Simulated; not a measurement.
# Cr10B6, r2SCAN: a self-consistent calculation at fixed positions

Program: an electronic-structure code (development build), plane waves with its own PAW datasets. The cell matches entry 1009035 of the Crystallography Open Database, at 0.985 times its volume per atom.

## Input

Lengths are in Å, energies in eV and positions fractional. Keys for the starting density, mixing and convergence are left out.

```yaml
crystal:
  lattice:
    - [-2.71615166, 2.71615166, 5.29301349]
    - [2.71615166, -2.71615166, 5.29301349]
    - [2.71615166, 2.71615166, -5.29301349]
  atoms:
    - { symbol: Cr, position: [0.816, 0.316, 0.832], spin: 3.0 }
    - { symbol: Cr, position: [0.316, 0.484, 0.5], spin: 3.0 }
    - { symbol: Cr, position: [0.484, 0.984, 0.168], spin: 3.0 }
    - { symbol: Cr, position: [0.984, 0.816, 0.5], spin: 3.0 }
    - { symbol: Cr, position: [0.684, 0.516, 0.5], spin: 3.0 }
    - { symbol: Cr, position: [0.184, 0.684, 0.168], spin: 3.0 }
    - { symbol: Cr, position: [0.016, 0.184, 0.5], spin: 3.0 }
    - { symbol: Cr, position: [0.516, 0.016, 0.832], spin: 3.0 }
    - { symbol: Cr, position: [0.0, 0.0, 0.0], spin: 3.0 }
    - { symbol: Cr, position: [0.5, 0.5, 0.0], spin: 3.0 }
    - { symbol: B, position: [0.25, 0.25, 0.0] }
    - { symbol: B, position: [0.75, 0.75, 0.0] }
    - { symbol: B, position: [0.125, 0.625, 0.75] }
    - { symbol: B, position: [0.625, 0.875, 0.5] }
    - { symbol: B, position: [0.875, 0.375, 0.25] }
    - { symbol: B, position: [0.375, 0.125, 0.5] }
kpoints:
  mp_grid: { grid: [4, 4, 5], shift: [0.0, 0.0, 0.0] }
magnetization:
  spin_polarized: true
scf:
  occupations: { method: fermi_dirac }
hamiltonian:
  pseudopotentials: { kind: paw }
  xc: r2scan
basis:
  ecutwfc: 500
```

## Result

- Free energy: -34769.7920 eV per cell, -2173.1120 eV per atom (its zero depends on the PAW datasets)
- Energy extrapolated to zero smearing: -34769.5787 eV per cell
- Valence electrons: 158
- k-points at the start of the run: 42 (the crystal's symmetry wasn't imposed)
- Spin: collinear
- Total spin moment of the cell: about -0.4 μB

Electrons near each atom are the smooth valence density's integral over a sphere (radii in Å: Cr 1.40, B 1.15). The spheres may overlap, only waves up to 11 Å⁻¹ are summed, and the values aren't ionic charges. The spin moments are the program's own, from other spheres that don't overlap.

| Atom | Electrons | Spin moment, μB |
|---|---|---|
| Cr 1 | 13.91 | 0.62 |
| Cr 2 | 13.90 | 1.35 |
| Cr 3 | 13.91 | -0.39 |
| Cr 4 | 13.90 | -1.22 |
| Cr 5 | 13.90 | -1.22 |
| Cr 6 | 13.91 | 0.62 |
| Cr 7 | 13.90 | 1.35 |
| Cr 8 | 13.91 | -0.39 |
| Cr 9 | 14.22 | -0.55 |
| Cr 10 | 14.22 | -0.55 |
| B 11 | 2.94 | 0.00 |
| B 12 | 2.94 | 0.00 |
| B 13 | 3.22 | 0.00 |
| B 14 | 3.22 | 0.03 |
| B 15 | 3.22 | 0.00 |
| B 16 | 3.21 | -0.03 |

Long-wave Fourier components of the smooth valence density, as its integral over the cell times exp(-iG·r), in electrons:

| h k l | d, Å | Re | Im |
|---|---|---|---|
| 1 1 -1 | 5.293 | -1.03 | 0.00 |
| 0 0 1 | 3.841 | -0.33 | 0.00 |
| 1 -1 0 | 3.841 | -0.32 | -0.01 |
| 0 2 -1 | 3.109 | 19.5 | 0.00 |
| 1 1 0 | 3.109 | 19.5 | 0.00 |
| 1 1 -2 | 3.109 | 19.5 | 0.00 |
| 2 0 -1 | 3.109 | 19.5 | 0.00 |
| 1 -1 1 | 2.716 | -14.7 | 0.00 |
| 1 -1 -1 | 2.716 | -14.7 | 0.00 |
| 2 2 -2 | 2.647 | -31.4 | 0.00 |
| 0 2 0 | 2.417 | 23.6 | 0.00 |
| 0 2 -2 | 2.417 | 23.7 | 0.00 |
| 2 0 0 | 2.417 | 23.6 | 0.00 |
| 2 0 -2 | 2.417 | 23.7 | 0.00 |

This state isn't known to be the ground state.
